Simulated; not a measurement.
# ZnY, PBE: a self-consistent calculation at fixed positions

Program: an electronic-structure code (development build), plane waves with its own PAW datasets. The cell is a known structure type with other elements put in, at an estimated volume. It was generated, and needn't be a real material.

## Input

Lengths are in Å, energies in eV and positions fractional. Keys for the starting density, mixing and convergence are left out.

```yaml
crystal:
  lattice:
    - [3.462241, 0.0, 0.0]
    - [0.0, 3.462241, 0.0]
    - [0.0, 0.0, 3.462241]
  atoms:
    - { symbol: Zn, position: [0.0, 0.0, 0.0] }
    - { symbol: "Y", position: [0.5, 0.5, 0.5] }
kpoints:
  mp_grid: { grid: [5, 5, 5], shift: [0.0, 0.0, 0.0] }
magnetization:
  spin_polarized: false
scf:
  occupations: { method: gaussian, width: 0.0195 }
  lower_state_search: "off"
hamiltonian:
  pseudopotentials: { kind: paw }
  xc: pbe
basis:
  ecutwfc: 420
```

## Result

- Free energy: -7168.2975 eV per cell, -3584.1487 eV per atom (its zero depends on the PAW datasets)
- Energy extrapolated to zero smearing: -7168.2968 eV per cell
- Valence electrons: 23
- k-points at the start of the run: 10
- Spin: not polarised

Electrons near each atom are the smooth valence density's integral over a sphere (radii in Å: Zn 1.40, Y 1.40). The spheres may overlap, only waves up to 11 Å⁻¹ are summed, and the values aren't ionic charges.

| Atom | Electrons |
|---|---|
| Zn 1 | 11.35 |
| Y 2 | 8.94 |

Long-wave Fourier components of the smooth valence density, as its integral over the cell times exp(-iG·r), in electrons:

| h k l | d, Å | Re | Im |
|---|---|---|---|
| 0 0 1 | 3.462 | 3.03 | 0.00 |
| 0 1 0 | 3.462 | 3.03 | 0.00 |
| 1 0 0 | 3.462 | 3.03 | 0.00 |
| 0 1 1 | 2.448 | 11.4 | 0.00 |
| 0 1 -1 | 2.448 | 11.4 | 0.00 |
| 1 0 1 | 2.448 | 11.4 | 0.00 |
| 1 0 -1 | 2.448 | 11.4 | 0.00 |
| 1 1 0 | 2.448 | 11.4 | 0.00 |
| 1 -1 0 | 2.448 | 11.4 | 0.00 |
| 1 1 1 | 1.999 | 3.36 | 0.00 |
| 1 1 -1 | 1.999 | 3.36 | 0.00 |
| 1 -1 1 | 1.999 | 3.36 | 0.00 |
| 1 -1 -1 | 1.999 | 3.36 | 0.00 |
| 0 0 2 | 1.731 | 7.59 | 0.00 |

This state isn't known to be the ground state.
